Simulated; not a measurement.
# Pd6Sc2, RPBE: a self-consistent calculation at fixed positions

Program: an electronic-structure code (development build), plane waves with its own PAW datasets. The cell is a crystal's, with a point defect. It was generated, and needn't be a real material.

## Input

Lengths are in Å, energies in eV and positions fractional. Keys for the starting density, mixing and convergence are left out.

```yaml
crystal:
  lattice:
    - [8.057491, -0.16594, 0.055022]
    - [-0.08297, 3.948229, -0.036926]
    - [0.027511, -0.036926, 3.982165]
  atoms:
    - { symbol: Pd, position: [0.963764, 0.550222, 0.482202] }
    - { symbol: Pd, position: [0.537332, 0.541365, 0.453126] }
    - { symbol: Sc, position: [0.238564, 0.034274, 0.445171] }
    - { symbol: Pd, position: [0.758814, 0.04251, 0.517698] }
    - { symbol: Pd, position: [0.22574, 0.537616, 0.026309] }
    - { symbol: Pd, position: [0.726243, 0.503259, 0.910896] }
    - { symbol: Pd, position: [0.971287, 0.894093, 0.947176] }
    - { symbol: Sc, position: [0.504565, 0.972043, 0.988838] }
kpoints:
  mp_grid: { grid: [3, 5, 5], shift: [0.5, 0.5, 0.5] }
magnetization:
  spin_polarized: false
scf:
  occupations: { method: fermi_dirac, width: 0.0124 }
  lower_state_search: "off"
hamiltonian:
  pseudopotentials: { kind: paw }
  xc: rpbe
basis:
  ecutwfc: 420
```

## Result

- Free energy: -46164.6283 eV per cell, -5770.5785 eV per atom (its zero depends on the PAW datasets)
- Energy extrapolated to zero smearing: -46164.6277 eV per cell
- Valence electrons: 130
- k-points at the start of the run: 38
- Spin: not polarised

Electrons near each atom are the smooth valence density's integral over a sphere (radii in Å: Pd 1.40, Sc 1.40). The spheres may overlap, only waves up to 11 Å⁻¹ are summed, and the values aren't ionic charges.

| Atom | Electrons |
|---|---|
| Pd 1 | 17.67 |
| Pd 2 | 17.57 |
| Sc 3 | 9.64 |
| Pd 4 | 17.67 |
| Pd 5 | 17.41 |
| Pd 6 | 17.79 |
| Pd 7 | 17.69 |
| Sc 8 | 9.80 |

Long-wave Fourier components of the smooth valence density, as its integral over the cell times exp(-iG·r), in electrons:

| h k l | d, Å | Re | Im |
|---|---|---|---|
| 1 0 0 | 8.052 | 8.33 | 17.9 |
| 2 0 0 | 4.026 | -2.35 | -3.63 |
| 0 0 1 | 3.981 | -1.82 | 3.47 |
| 0 1 0 | 3.945 | -14.6 | 16.1 |
| 1 -1 0 | 3.602 | 2.98 | -5.88 |
| 1 0 1 | 3.588 | -8.95 | -6.99 |
| 1 0 -1 | 3.550 | 16.1 | -16.0 |
| 1 1 0 | 3.486 | 6.01 | 9.03 |
| 2 -1 0 | 2.878 | 1.07 | -5.01 |
| 2 0 1 | 2.850 | -7.86 | -6.44 |
| 0 1 -1 | 2.828 | -0.40 | 5.56 |
| 2 0 -1 | 2.812 | -5.13 | 0.08 |
| 0 1 1 | 2.777 | -2.12 | 10.7 |
| 2 1 0 | 2.761 | -2.07 | 23.7 |

This state isn't known to be the ground state.
